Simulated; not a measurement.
# Al2RbSe4, PBE: a self-consistent calculation at fixed positions

Program: an electronic-structure code (development build), plane waves with its own PAW datasets. The cell is a known structure type with other elements put in, at an estimated volume. It was generated, and needn't be a real material.

## Input

Lengths are in Å, energies in eV and positions fractional. Keys for the starting density, mixing and convergence are left out.

```yaml
crystal:
  lattice:
    - [0.0, 6.011945, 0.0]
    - [6.011945, 0.0, 0.0]
    - [3.005973, 3.005973, -5.655947]
  atoms:
    - { symbol: Al, position: [0.75, 0.25, 0.5] }
    - { symbol: Rb, position: [0.0, 0.0, 0.0] }
    - { symbol: Se, position: [0.403, 0.413, 0.724] }
    - { symbol: Se, position: [0.587, 0.127, 0.276] }
    - { symbol: Se, position: [0.873, 0.863, 0.724] }
    - { symbol: Se, position: [0.137, 0.597, 0.276] }
    - { symbol: Al, position: [0.5, 0.5, 0.0] }
kpoints:
  mp_grid: { grid: [4, 4, 3], shift: [0.5, 0.5, 0.5] }
magnetization:
  spin_polarized: false
scf:
  occupations: { method: fermi_dirac }
  lower_state_search: "off"
hamiltonian:
  pseudopotentials: { kind: paw }
  xc: pbe
basis:
  ecutwfc: 420
```

## Result

- Free energy: -26221.9989 eV per cell, -3745.9998 eV per atom (its zero depends on the PAW datasets)
- Energy extrapolated to zero smearing: -26221.8938 eV per cell
- Valence electrons: 79
- k-points at the start of the run: 24
- Spin: not polarised

Electrons near each atom are the smooth valence density's integral over a sphere (radii in Å: Al 1.40, Rb 1.40, Se 1.40). The spheres may overlap, only waves up to 11 Å⁻¹ are summed, and the values aren't ionic charges.

| Atom | Electrons |
|---|---|
| Al 1 | 2.01 |
| Rb 2 | 7.64 |
| Se 3 | 15.01 |
| Se 4 | 15.01 |
| Se 5 | 15.01 |
| Se 6 | 15.01 |
| Al 7 | 2.01 |

Long-wave Fourier components of the smooth valence density, as its integral over the cell times exp(-iG·r), in electrons:

| h k l | d, Å | Re | Im |
|---|---|---|---|
| 0 0 1 | 5.656 | -2.34 | 0.00 |
| 0 1 1 | 5.309 | 0.54 | 0.29 |
| 1 0 1 | 5.309 | 0.54 | -0.29 |
| 0 1 0 | 5.309 | 0.54 | -0.29 |
| 1 0 0 | 5.309 | 0.54 | 0.29 |
| 1 1 1 | 4.251 | 6.66 | 0.00 |
| 1 -1 0 | 4.251 | 6.66 | 0.00 |
| 1 -1 1 | 3.398 | 6.08 | 45.7 |
| 1 -1 -1 | 3.398 | 6.08 | -45.7 |
| 1 1 2 | 3.398 | 6.08 | -45.7 |
| 1 1 0 | 3.398 | 6.08 | 45.7 |
| 0 1 2 | 3.194 | 8.90 | -1.16 |
| 0 1 -1 | 3.194 | 8.90 | 1.17 |
| 1 0 2 | 3.194 | 8.90 | 1.16 |

This state isn't known to be the ground state.
